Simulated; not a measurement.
# MnKO2F6, a composed functional: a self-consistent calculation at fixed positions

Program: an electronic-structure code (development build), plane waves with its own PAW datasets. The cell is a known structure type with other elements put in, at an estimated volume. It was generated, and needn't be a real material.

## Input

Lengths are in Å, energies in eV and positions fractional. Keys for the starting density, mixing and convergence are left out.

```yaml
crystal:
  lattice:
    - [0.0, 3.8934097, 3.8934097]
    - [3.8934097, 0.0, 3.8934097]
    - [3.8934097, 3.8934097, 0.0]
  atoms:
    - { symbol: Mn, position: [0.0, 0.0, 0.0] }
    - { symbol: K, position: [0.5, 0.5, 0.5] }
    - { symbol: O, position: [0.25, 0.25, 0.25] }
    - { symbol: O, position: [0.75, 0.75, 0.75] }
    - { symbol: F, position: [0.213, 0.213, 0.787] }
    - { symbol: F, position: [0.787, 0.787, 0.213] }
    - { symbol: F, position: [0.787, 0.213, 0.213] }
    - { symbol: F, position: [0.213, 0.787, 0.787] }
    - { symbol: F, position: [0.213, 0.787, 0.213] }
    - { symbol: F, position: [0.787, 0.213, 0.787] }
kpoints:
  mp_grid: { grid: [4, 4, 4], shift: [0.0, 0.0, 0.0] }
magnetization:
  spin_polarized: false
scf:
  occupations: { method: fermi_dirac }
  lower_state_search: "off"
hamiltonian:
  pseudopotentials: { kind: paw }
  xc: { exchange: { rpw86: 0.71, slater: 0.29 }, correlation: pbesol }
basis:
  ecutwfc: 420
```

## Result

- Free energy: -11398.4540 eV per cell, -1139.8454 eV per atom (its zero depends on the PAW datasets)
- Energy extrapolated to zero smearing: -11398.2212 eV per cell
- Valence electrons: 78
- k-points at the start of the run: 8
- Spin: not polarised

Electrons near each atom are the smooth valence density's integral over a sphere (radii in Å: Mn 1.40, K 1.40, O 0.95, F 0.96). The spheres may overlap, only waves up to 11 Å⁻¹ are summed, and the values aren't ionic charges.

| Atom | Electrons |
|---|---|
| Mn 1 | 19.85 |
| K 2 | 8.20 |
| O 3 | 5.09 |
| O 4 | 5.09 |
| F 5 | 6.74 |
| F 6 | 6.74 |
| F 7 | 6.74 |
| F 8 | 6.74 |
| F 9 | 6.74 |
| F 10 | 6.74 |

Long-wave Fourier components of the smooth valence density, as its integral over the cell times exp(-iG·r), in electrons:

| h k l | d, Å | Re | Im |
|---|---|---|---|
| 0 0 1 | 4.496 | 14.0 | 0.00 |
| 0 1 0 | 4.496 | 14.0 | 0.00 |
| 1 0 0 | 4.496 | 14.0 | 0.00 |
| 1 1 1 | 4.496 | 14.0 | 0.00 |
| 0 1 1 | 3.893 | 21.1 | 0.00 |
| 1 0 1 | 3.893 | 21.1 | 0.00 |
| 1 1 0 | 3.893 | 21.1 | 0.00 |
| 0 1 -1 | 2.753 | 14.1 | 0.00 |
| 1 0 -1 | 2.753 | 14.1 | 0.00 |
| 1 1 2 | 2.753 | 14.1 | 0.00 |
| 1 2 1 | 2.753 | 14.1 | 0.00 |
| 1 -1 0 | 2.753 | 14.1 | 0.00 |
| 2 1 1 | 2.753 | 14.1 | 0.00 |
| 0 1 2 | 2.348 | 2.98 | 0.00 |

This state isn't known to be the ground state.
